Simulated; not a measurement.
# SnTl2Cl6, a composed functional: a self-consistent calculation at fixed positions

Program: an electronic-structure code (development build), plane waves with its own PAW datasets. The cell is disordered. It was generated, and needn't be a real material.

## Input

Lengths are in Å, energies in eV and positions fractional. Keys for the starting density, mixing and convergence are left out.

```yaml
crystal:
  lattice:
    - [5.715185, -0.025585, -0.253031]
    - [-0.726015, 7.053533, -0.300996]
    - [0.568541, -0.843364, 6.422076]
  atoms:
    - { symbol: Sn, position: [0.705389, 0.429735, 0.889227] }
    - { symbol: Tl, position: [0.547482, 0.316418, 0.370627] }
    - { symbol: Tl, position: [0.788805, 0.778684, 0.584524] }
    - { symbol: Cl, position: [0.131362, 0.546994, 0.27147] }
    - { symbol: Cl, position: [0.022965, 0.149328, 0.417161] }
    - { symbol: Cl, position: [0.458105, 0.864631, 0.197147] }
    - { symbol: Cl, position: [0.168691, 0.242217, 0.933623] }
    - { symbol: Cl, position: [0.313423, 0.94735, 0.627077] }
    - { symbol: Cl, position: [0.242438, 0.623967, 0.839783] }
kpoints:
  mp_grid: { grid: [3, 3, 3], shift: [0.0, 0.5, 0.0] }
magnetization:
  spin_polarized: false
scf:
  occupations: { method: fermi_dirac, width: 0.0113 }
  lower_state_search: "off"
hamiltonian:
  pseudopotentials: { kind: paw }
  xc: { exchange: r2scan, correlation: pbe }
basis:
  ecutwfc: 500
```

## Result

- Free energy: -35455.0534 eV per cell, -3939.4504 eV per atom (its zero depends on the PAW datasets)
- Energy extrapolated to zero smearing: -35455.0515 eV per cell
- Valence electrons: 82
- k-points at the start of the run: 14
- Spin: not polarised

Electrons near each atom are the smooth valence density's integral over a sphere (radii in Å: Sn 1.40, Tl 1.40, Cl 1.28). The spheres may overlap, only waves up to 11 Å⁻¹ are summed, and the values aren't ionic charges.

| Atom | Electrons |
|---|---|
| Sn 1 | 11.72 |
| Tl 2 | 11.08 |
| Tl 3 | 11.08 |
| Cl 4 | 6.11 |
| Cl 5 | 6.14 |
| Cl 6 | 6.09 |
| Cl 7 | 6.07 |
| Cl 8 | 6.06 |
| Cl 9 | 6.11 |

Long-wave Fourier components of the smooth valence density, as its integral over the cell times exp(-iG·r), in electrons:

| h k l | d, Å | Re | Im |
|---|---|---|---|
| 0 1 0 | 6.948 | -9.85 | -2.71 |
| 0 0 1 | 6.394 | -7.50 | 2.19 |
| 1 0 0 | 5.687 | -5.56 | 1.19 |
| 0 1 -1 | 5.182 | -5.01 | -3.03 |
| 1 -1 0 | 4.630 | 1.07 | -8.91 |
| 0 1 1 | 4.339 | -18.7 | -6.40 |
| 1 0 1 | 4.306 | -5.37 | -0.77 |
| 1 1 0 | 4.203 | 1.04 | -5.25 |
| 1 0 -1 | 4.196 | 3.87 | -8.93 |
| 1 -1 1 | 4.024 | -3.21 | 8.18 |
| 1 1 -1 | 3.662 | -3.17 | -7.80 |
| 1 -1 -1 | 3.525 | -13.2 | -2.54 |
| 0 2 0 | 3.474 | -6.06 | 11.3 |
| 1 1 1 | 3.379 | 9.98 | -8.26 |

This state isn't known to be the ground state.
